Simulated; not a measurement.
# Ag4Sn2Li2, PBE: a self-consistent calculation at fixed positions

Program: an electronic-structure code (development build), plane waves with its own PAW datasets. The cell is strained, with displaced atoms. It was generated, and needn't be a real material.

## Input

Lengths are in Å, energies in eV and positions fractional. Keys for the starting density, mixing and convergence are left out.

```yaml
crystal:
  lattice:
    - [-3.215247, 6.583905, 3.191962]
    - [3.325354, -0.009836, 3.321741]
    - [3.257998, 3.284568, 0.05752]
  atoms:
    - { symbol: Ag, position: [0.131644, 0.384141, 0.214318] }
    - { symbol: Ag, position: [0.631641, 0.876259, 0.234907] }
    - { symbol: Ag, position: [0.371979, 0.169239, 0.728462] }
    - { symbol: Ag, position: [0.876513, 0.64593, 0.718058] }
    - { symbol: Sn, position: [0.269523, 0.754399, 0.486443] }
    - { symbol: Sn, position: [0.768261, 0.273234, 0.470808] }
    - { symbol: Li, position: [0.999109, 0.996223, 0.009927] }
    - { symbol: Li, position: [0.488756, 0.490966, 0.066525] }
kpoints:
  mp_grid: { grid: [3, 5, 5], shift: [0.5, 0.0, 0.5] }
magnetization:
  spin_polarized: false
scf:
  occupations: { method: fermi_dirac }
  lower_state_search: "off"
hamiltonian:
  pseudopotentials: { kind: paw }
  xc: pbe
basis:
  ecutwfc: 420
```

## Result

- Free energy: -42821.3378 eV per cell, -5352.6672 eV per atom (its zero depends on the PAW datasets)
- Energy extrapolated to zero smearing: -42821.3035 eV per cell
- Valence electrons: 110
- k-points at the start of the run: 38
- Spin: not polarised

Electrons near each atom are the smooth valence density's integral over a sphere (radii in Å: Ag 1.40, Sn 1.40, Li 1.40). The spheres may overlap, only waves up to 11 Å⁻¹ are summed, and the values aren't ionic charges.

| Atom | Electrons |
|---|---|
| Ag 1 | 18.15 |
| Ag 2 | 18.14 |
| Ag 3 | 18.16 |
| Ag 4 | 18.12 |
| Sn 5 | 12.38 |
| Sn 6 | 12.35 |
| Li 7 | 2.79 |
| Li 8 | 2.85 |

Long-wave Fourier components of the smooth valence density, as the integral over the cell of the density times exp(-iG·r), in electrons:

| h k l | d, Å | Re | Im |
|---|---|---|---|
| 1 0 0 | 7.463 | 0.27 | -0.52 |
| 0 1 0 | 3.979 | -3.51 | -0.62 |
| 0 1 1 | 3.973 | 1.76 | -2.55 |
| 1 0 1 | 3.947 | 2.38 | -0.99 |
| 1 -1 0 | 3.833 | -8.93 | 1.35 |
| 1 1 1 | 3.817 | -18.7 | 0.70 |
| 2 0 0 | 3.732 | -17.2 | 4.92 |
| 0 0 1 | 3.728 | -15.3 | -3.57 |
| 2 0 1 | 3.291 | -31.9 | -9.28 |
| 1 -1 -1 | 3.262 | -31.9 | 1.42 |
| 1 1 0 | 3.259 | -31.8 | 4.05 |
| 2 -1 0 | 3.030 | -0.73 | -2.07 |
| 2 1 1 | 3.018 | 0.69 | 2.40 |
| 1 0 -1 | 2.941 | -0.53 | -2.59 |

This state isn't known to be the ground state.
